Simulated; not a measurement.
# Tb2Te2, PBE: a self-consistent calculation at fixed positions

Program: an electronic-structure code (development build), plane waves with its own PAW datasets. The cell matches entry 1527629 of the Crystallography Open Database, at 0.982 times its volume per atom.

## Input

Lengths are in Å, energies in eV and positions fractional. Keys for the starting density, mixing and convergence are left out.

```yaml
crystal:
  lattice:
    - [3.04951045, 3.04951045, 6.09902089]
    - [-3.04951045, 3.04951045, 0.0]
    - [3.04951045, 3.04951045, 0.0]
  atoms:
    - { symbol: Tb, position: [0.0, 0.0, 0.0], spin: 6.0 }
    - { symbol: Tb, position: [0.5, 0.5, 0.0], spin: -6.0 }
    - { symbol: Te, position: [0.0, 0.5, 0.5], spin: 0.0 }
    - { symbol: Te, position: [0.5, 0.0, 0.5], spin: 0.0 }
kpoints:
  mp_grid: { grid: [3, 4, 5], shift: [0.0, 0.0, 0.0] }
magnetization:
  spin_polarized: true
scf:
  occupations: { method: fermi_dirac, width: 0.1297 }
hamiltonian:
  pseudopotentials: { kind: paw }
  xc: pbe
basis:
  ecutwfc: 420
```

## Result

- Free energy: -33853.3622 eV per cell, -8463.3406 eV per atom (its zero depends on the PAW datasets)
- Energy extrapolated to zero smearing: -33853.0526 eV per cell
- Valence electrons: 70
- k-points at the start of the run: 24
- Spin: collinear
- Total spin moment of the cell: about 0.0 μB

Electrons near each atom are the smooth valence density's integral over a sphere (radii in Å: Tb 1.40, Te 1.40). The spheres may overlap, only waves up to 11 Å⁻¹ are summed, and the values aren't ionic charges. The spin moments are the program's own, from other spheres that don't overlap.

| Atom | Electrons | Spin moment, μB |
|---|---|---|
| Tb 1 | 16.84 | 5.64 |
| Tb 2 | 16.84 | -5.64 |
| Te 3 | 14.34 | -0.01 |
| Te 4 | 14.34 | 0.01 |

Long-wave Fourier components of the smooth valence density, as its integral over the cell times exp(-iG·r), in electrons:

| h k l | d, Å | Re | Im |
|---|---|---|---|
| 2 0 1 | 3.521 | 4.43 | 0.00 |
| 0 0 1 | 3.521 | 4.43 | 0.00 |
| 1 1 0 | 3.521 | 4.44 | 0.00 |
| 1 -1 0 | 3.521 | 4.44 | 0.00 |
| 1 1 1 | 3.050 | 42.5 | 0.00 |
| 1 -1 1 | 3.050 | 42.5 | 0.00 |
| 2 0 0 | 3.050 | 42.5 | 0.00 |
| 0 2 0 | 2.156 | 30.1 | 0.00 |
| 2 0 2 | 2.156 | 30.1 | 0.00 |
| 3 1 1 | 2.156 | 30.1 | 0.00 |
| 3 -1 1 | 2.156 | 30.1 | 0.00 |
| 1 1 -1 | 2.156 | 30.1 | 0.00 |
| 1 -1 -1 | 2.156 | 30.1 | 0.00 |
| 3 1 2 | 1.839 | 3.15 | 0.00 |

This state isn't known to be the ground state. An open f shell has many self-consistent states, and a run often ends in a higher one.
